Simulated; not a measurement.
# PbOSr3, r2SCAN: a self-consistent calculation at fixed positions

Program: an electronic-structure code (development build), plane waves with its own PAW datasets. The cell is a slab in vacuum. It was generated, and needn't be a real material.

## Input

Lengths are in Å, energies in eV and positions fractional. Keys for the starting density, mixing and convergence are left out.

```yaml
crystal:
  lattice:
    - [7.085166, 0.0, 0.0]
    - [3.589377, -6.270787, 0.0]
    - [0.0, 0.0, 18.49316407]
  atoms:
    - { symbol: Pb, position: [0.740047, 0.726895, 0.52767472] }
    - { symbol: O, position: [0.471882, 0.375724, 0.4596293] }
    - { symbol: Sr, position: [0.25052, 0.204873, 0.5348302] }
    - { symbol: Sr, position: [0.749054, 0.239852, 0.5403707] }
    - { symbol: Sr, position: [0.248064, 0.744758, 0.53071786] }
kpoints:
  mp_grid: { grid: [3, 3, 1], shift: [0.0, 0.5, 0.0] }
magnetization:
  spin_polarized: false
scf:
  occupations: { method: methfessel_paxton, width: 0.2426 }
  lower_state_search: "off"
hamiltonian:
  pseudopotentials: { kind: paw }
  xc: r2scan
efield:
  axis: 3
  dipole_correction: true
basis:
  ecutwfc: 500
```

## Result

- Free energy: -23153.4349 eV per cell, -4630.6870 eV per atom (its zero depends on the PAW datasets)
- Energy extrapolated to zero smearing: -23153.4258 eV per cell
- Valence electrons: 50
- k-points at the start of the run: 5
- Spin: not polarised

Electrons near each atom are the smooth valence density's integral over a sphere (radii in Å: Pb 1.40, O 0.95, Sr 1.40). The spheres may overlap, only waves up to 11 Å⁻¹ are summed, and the values aren't ionic charges.

| Atom | Electrons |
|---|---|
| Pb 1 | 12.04 |
| O 2 | 5.51 |
| Sr 3 | 7.99 |
| Sr 4 | 8.13 |
| Sr 5 | 8.00 |

Long-wave Fourier components of the smooth valence density, as the integral over the cell of the density times exp(-iG·r), in electrons:

| h k l | d, Å | Re | Im |
|---|---|---|---|
| 0 0 1 | 18.493 | -47.7 | 7.21 |
| 0 0 2 | 9.247 | 41.5 | -12.9 |
| 0 1 0 | 6.271 | -3.62 | 0.36 |
| 1 1 0 | 6.189 | -0.36 | 1.17 |
| 0 0 3 | 6.164 | -33.1 | 16.5 |
| 1 0 0 | 6.149 | -6.66 | 3.40 |
| 0 1 1 | 5.939 | 2.31 | 0.87 |
| 0 1 -1 | 5.939 | 4.67 | -1.90 |
| 1 1 1 | 5.869 | 2.48 | -2.28 |
| 1 1 -1 | 5.869 | -1.58 | 0.05 |
| 1 0 1 | 5.835 | 5.23 | -1.82 |
| 1 0 -1 | 5.835 | 7.55 | -4.67 |
| 0 1 2 | 5.190 | -0.90 | -1.59 |
| 0 1 -2 | 5.190 | -5.36 | 3.54 |

This state isn't known to be the ground state.
